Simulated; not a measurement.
# Sm6Ge10, PBEsol: a self-consistent calculation at fixed positions

Program: an electronic-structure code (development build), plane waves with its own PAW datasets. The cell is strained, with displaced atoms. It was generated, and needn't be a real material.

## Input

Lengths are in Å, energies in eV and positions fractional. Keys for the starting density, mixing and convergence are left out.

```yaml
crystal:
  lattice:
    - [7.039692, 0.000503, 0.000392]
    - [-3.519411, 6.097554, -0.000294]
    - [0.00048, -0.000138, 8.635482]
  atoms:
    - { symbol: Sm, position: [0.316406, 0.012432, 0.993631] }
    - { symbol: Sm, position: [0.678145, 0.685957, 0.527605] }
    - { symbol: Sm, position: [0.00524, 0.308291, 0.956989] }
    - { symbol: Sm, position: [0.32974, 0.012311, 0.483029] }
    - { symbol: Sm, position: [0.673144, 0.654433, 0.009754] }
    - { symbol: Sm, position: [0.00191, 0.328189, 0.504591] }
    - { symbol: Ge, position: [0.4121, 0.337182, 0.264406] }
    - { symbol: Ge, position: [0.939083, 0.61202, 0.251817] }
    - { symbol: Ge, position: [0.645718, 0.019395, 0.258208] }
    - { symbol: Ge, position: [0.366913, 0.420741, 0.752059] }
    - { symbol: Ge, position: [0.629593, 0.973051, 0.777778] }
    - { symbol: Ge, position: [0.043682, 0.700142, 0.734635] }
    - { symbol: Ge, position: [0.327158, 0.660178, 0.286043] }
    - { symbol: Ge, position: [0.708506, 0.34567, 0.763869] }
    - { symbol: Ge, position: [0.951452, 0.992712, 0.261733] }
    - { symbol: Ge, position: [0.979008, 0.022769, 0.736442] }
kpoints:
  mp_grid: { grid: [3, 3, 2], shift: [0.0, 0.0, 0.5] }
magnetization:
  spin_polarized: false
scf:
  occupations: { method: gaussian, width: 0.0506 }
  lower_state_search: "off"
hamiltonian:
  pseudopotentials: { kind: paw }
  xc: pbesol
basis:
  ecutwfc: 420
```

## Result

- Free energy: -91383.8000 eV per cell, -5711.4875 eV per atom (its zero depends on the PAW datasets)
- Energy extrapolated to zero smearing: -91383.5816 eV per cell
- Valence electrons: 236
- k-points at the start of the run: 9
- Spin: not polarised

Electrons near each atom are the smooth valence density's integral over a sphere (radii in Å: Sm 1.40, Ge 1.40). The spheres may overlap, only waves up to 11 Å⁻¹ are summed, and the values aren't ionic charges.

| Atom | Electrons |
|---|---|
| Sm 1 | 13.67 |
| Sm 2 | 13.78 |
| Sm 3 | 13.78 |
| Sm 4 | 13.71 |
| Sm 5 | 13.70 |
| Sm 6 | 13.73 |
| Ge 7 | 12.90 |
| Ge 8 | 12.89 |
| Ge 9 | 13.15 |
| Ge 10 | 12.96 |
| Ge 11 | 13.14 |
| Ge 12 | 13.03 |
| Ge 13 | 13.07 |
| Ge 14 | 13.18 |
| Ge 15 | 13.12 |
| Ge 16 | 13.28 |

Long-wave Fourier components of the smooth valence density, as its integral over the cell times exp(-iG·r), in electrons:

| h k l | d, Å | Re | Im |
|---|---|---|---|
| 0 0 1 | 8.636 | -5.06 | 5.10 |
| 0 1 0 | 6.098 | 7.73 | -0.04 |
| 1 0 0 | 6.097 | 6.57 | 10.3 |
| 1 -1 0 | 6.096 | 10.5 | 3.11 |
| 0 1 -1 | 4.981 | -11.7 | -1.92 |
| 0 1 1 | 4.981 | 13.1 | -6.59 |
| 1 0 1 | 4.981 | -12.7 | 12.0 |
| 1 -1 1 | 4.981 | 4.01 | -2.94 |
| 1 0 -1 | 4.981 | 8.12 | -4.07 |
| 1 -1 -1 | 4.980 | -2.33 | -2.90 |
| 0 0 2 | 4.318 | -45.7 | 15.6 |
| 0 1 -2 | 3.524 | -10.5 | -6.65 |
| 1 0 2 | 3.524 | 3.46 | -14.6 |
| 0 1 2 | 3.524 | 7.66 | 0.43 |

This state isn't known to be the ground state.
